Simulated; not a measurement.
# O8Zr2, a composed functional: a self-consistent calculation at fixed positions

Program: an electronic-structure code (development build), plane waves with its own PAW datasets. The cell is a known structure type with other elements put in, at an estimated volume. It was generated, and needn't be a real material.

## Input

Lengths are in Å, energies in eV and positions fractional. Keys for the starting density, mixing and convergence are left out.

```yaml
crystal:
  lattice:
    - [-2.993721, 2.993721, 2.699573]
    - [2.993721, -2.993721, 2.699573]
    - [2.993721, 2.993721, -2.699573]
  atoms:
    - { symbol: O, position: [0.361, 0.804, 0.557] }
    - { symbol: O, position: [0.804, 0.747, 0.443] }
    - { symbol: O, position: [0.747, 0.804, 0.943] }
    - { symbol: O, position: [0.804, 0.361, 0.057] }
    - { symbol: O, position: [0.639, 0.196, 0.443] }
    - { symbol: O, position: [0.196, 0.639, 0.943] }
    - { symbol: O, position: [0.253, 0.196, 0.057] }
    - { symbol: O, position: [0.196, 0.253, 0.557] }
    - { symbol: Zr, position: [0.125, 0.875, 0.25] }
    - { symbol: Zr, position: [0.875, 0.125, 0.75] }
kpoints:
  mp_grid: { grid: [5, 5, 4], shift: [0.5, 0.5, 0.0] }
magnetization:
  spin_polarized: false
scf:
  occupations: { method: fermi_dirac }
  lower_state_search: "off"
hamiltonian:
  pseudopotentials: { kind: paw }
  xc:
    exchange: { pbe: { weight: 1.0, kappa: 0.891, mu: 0.1522 } }
    correlation: { pbe: { weight: 1.0, beta: 0.0834 } }
basis:
  ecutwfc: 420
```

## Result

- Free energy: -12747.8775 eV per cell, -1274.7877 eV per atom (its zero depends on the PAW datasets)
- Energy extrapolated to zero smearing: -12747.6909 eV per cell
- Valence electrons: 72
- k-points at the start of the run: 33
- Spin: not polarised

Electrons near each atom are the smooth valence density's integral over a sphere (radii in Å: O 0.95, Zr 1.40). The spheres may overlap, only waves up to 11 Å⁻¹ are summed, and the values aren't ionic charges.

| Atom | Electrons |
|---|---|
| O 1 | 5.56 |
| O 2 | 5.56 |
| O 3 | 5.56 |
| O 4 | 5.56 |
| O 5 | 5.56 |
| O 6 | 5.56 |
| O 7 | 5.56 |
| O 8 | 5.56 |
| Zr 9 | 11.98 |
| Zr 10 | 11.98 |

Long-wave Fourier components of the smooth valence density, as its integral over the cell times exp(-iG·r), in electrons:

| h k l | d, Å | Re | Im |
|---|---|---|---|
| 0 1 0 | 4.010 | 11.0 | 0.00 |
| 0 1 -1 | 4.010 | -11.0 | 0.00 |
| 1 0 0 | 4.010 | 11.0 | 0.00 |
| 1 0 -1 | 4.010 | 11.0 | 0.00 |
| 1 -1 1 | 2.994 | -16.0 | 0.00 |
| 1 -1 -1 | 2.994 | 16.0 | 0.00 |
| 0 1 1 | 2.399 | -2.15 | 0.00 |
| 0 1 -2 | 2.399 | 2.15 | 0.00 |
| 1 0 1 | 2.399 | 2.15 | 0.00 |
| 1 0 -2 | 2.399 | 2.15 | 0.00 |
| 1 -2 0 | 2.399 | 2.15 | 0.00 |
| 1 -2 1 | 2.399 | 2.15 | 0.00 |
| 2 -1 0 | 2.399 | 2.15 | 0.00 |
| 2 -1 -1 | 2.399 | -2.15 | 0.00 |

This state isn't known to be the ground state.
